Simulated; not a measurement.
# Ni4Ru2Se6, r2SCAN +U: a self-consistent calculation at fixed positions

Program: an electronic-structure code (development build), plane waves with its own PAW datasets. The cell is a known structure type with other elements put in, at an estimated volume. It was generated, and needn't be a real material.

## Input

Lengths are in Å, energies in eV and positions fractional. Keys for the starting density, mixing and convergence are left out.

```yaml
crystal:
  lattice:
    - [6.912821, 0.0, 0.0]
    - [0.0, 6.912821, 0.0]
    - [0.0, 0.0, 4.982082]
  atoms:
    - { symbol: Ni, position: [0.0, 0.0, 0.0] }
    - { symbol: Ni, position: [0.5, 0.0, 0.0] }
    - { symbol: Ni, position: [0.0, 0.5, 0.0] }
    - { symbol: Ni, position: [0.5, 0.5, 0.0] }
    - { symbol: Ru, position: [0.33333, 0.66667, 0.3507] }
    - { symbol: Ru, position: [0.66667, 0.33333, 0.6493] }
    - { symbol: Se, position: [0.8196, 0.1804, 0.2492] }
    - { symbol: Se, position: [0.8196, 0.6392, 0.2492] }
    - { symbol: Se, position: [0.3608, 0.1804, 0.2492] }
    - { symbol: Se, position: [0.1804, 0.8196, 0.7508] }
    - { symbol: Se, position: [0.6392, 0.8196, 0.7508] }
    - { symbol: Se, position: [0.1804, 0.3608, 0.7508] }
kpoints:
  mp_grid: { grid: [3, 3, 4], shift: [0.5, 0.5, 0.5] }
magnetization:
  spin_polarized: false
scf:
  occupations: { method: fermi_dirac }
  lower_state_search: "off"
hamiltonian:
  pseudopotentials: { kind: paw }
  xc: r2scan
  hubbard:
    projectors: all-electron-ortho-atomic
    sites:
      - { species: Ni, l: d, u_eff: 3.4 }
      - { species: Ru, l: d, u_eff: 2.1 }
basis:
  ecutwfc: 500
```

## Result

- Free energy: -68011.3047 eV per cell, -5667.6087 eV per atom (its zero depends on the PAW datasets)
- Energy extrapolated to zero smearing: -68011.1294 eV per cell
- Valence electrons: 200
- k-points at the start of the run: 12
- Spin: not polarised

Electrons near each atom are the smooth valence density's integral over a sphere (radii in Å: Ni 1.38, Ru 1.40, Se 1.40). The spheres may overlap, only waves up to 11 Å⁻¹ are summed, and the values aren't ionic charges.

| Atom | Electrons |
|---|---|
| Ni 1 | 17.76 |
| Ni 2 | 18.35 |
| Ni 3 | 18.35 |
| Ni 4 | 17.53 |
| Ru 5 | 14.78 |
| Ru 6 | 14.78 |
| Se 7 | 15.05 |
| Se 8 | 15.20 |
| Se 9 | 15.20 |
| Se 10 | 15.05 |
| Se 11 | 15.20 |
| Se 12 | 15.20 |

Eigenvalues of the Hubbard occupation matrices (for one spin):

- Ni 1 3d: 0.76 0.91 0.91 0.95 0.98
- Ni 2 3d: 0.73 0.89 0.92 0.94 0.98
- Ni 3 3d: 0.73 0.89 0.92 0.94 0.98
- Ni 4 3d: 0.76 0.79 0.97 0.97 0.98
- Ru 5 4d: 0.45 0.51 0.86 0.90 0.94
- Ru 6 4d: 0.45 0.51 0.86 0.90 0.94

Long-wave Fourier components of the smooth valence density, as its integral over the cell times exp(-iG·r), in electrons:

| h k l | d, Å | Re | Im |
|---|---|---|---|
| 0 1 0 | 6.913 | -8.32 | 0.00 |
| 1 0 0 | 6.913 | -8.32 | 0.00 |
| 0 0 1 | 4.982 | 49.2 | 0.00 |
| 1 1 0 | 4.888 | 0.64 | 0.00 |
| 1 -1 0 | 4.888 | -7.42 | 0.00 |
| 0 1 1 | 4.042 | -2.75 | 0.00 |
| 0 1 -1 | 4.042 | 16.9 | 0.00 |
| 1 0 1 | 4.042 | 16.9 | 0.00 |
| 1 0 -1 | 4.042 | -2.75 | 0.00 |
| 1 1 1 | 3.489 | -13.0 | 0.00 |
| 1 1 -1 | 3.489 | -13.0 | 0.00 |
| 1 -1 1 | 3.489 | -3.15 | 0.00 |
| 1 -1 -1 | 3.489 | 16.0 | 0.00 |
| 0 2 0 | 3.456 | 12.9 | 0.00 |

This state isn't known to be the ground state.
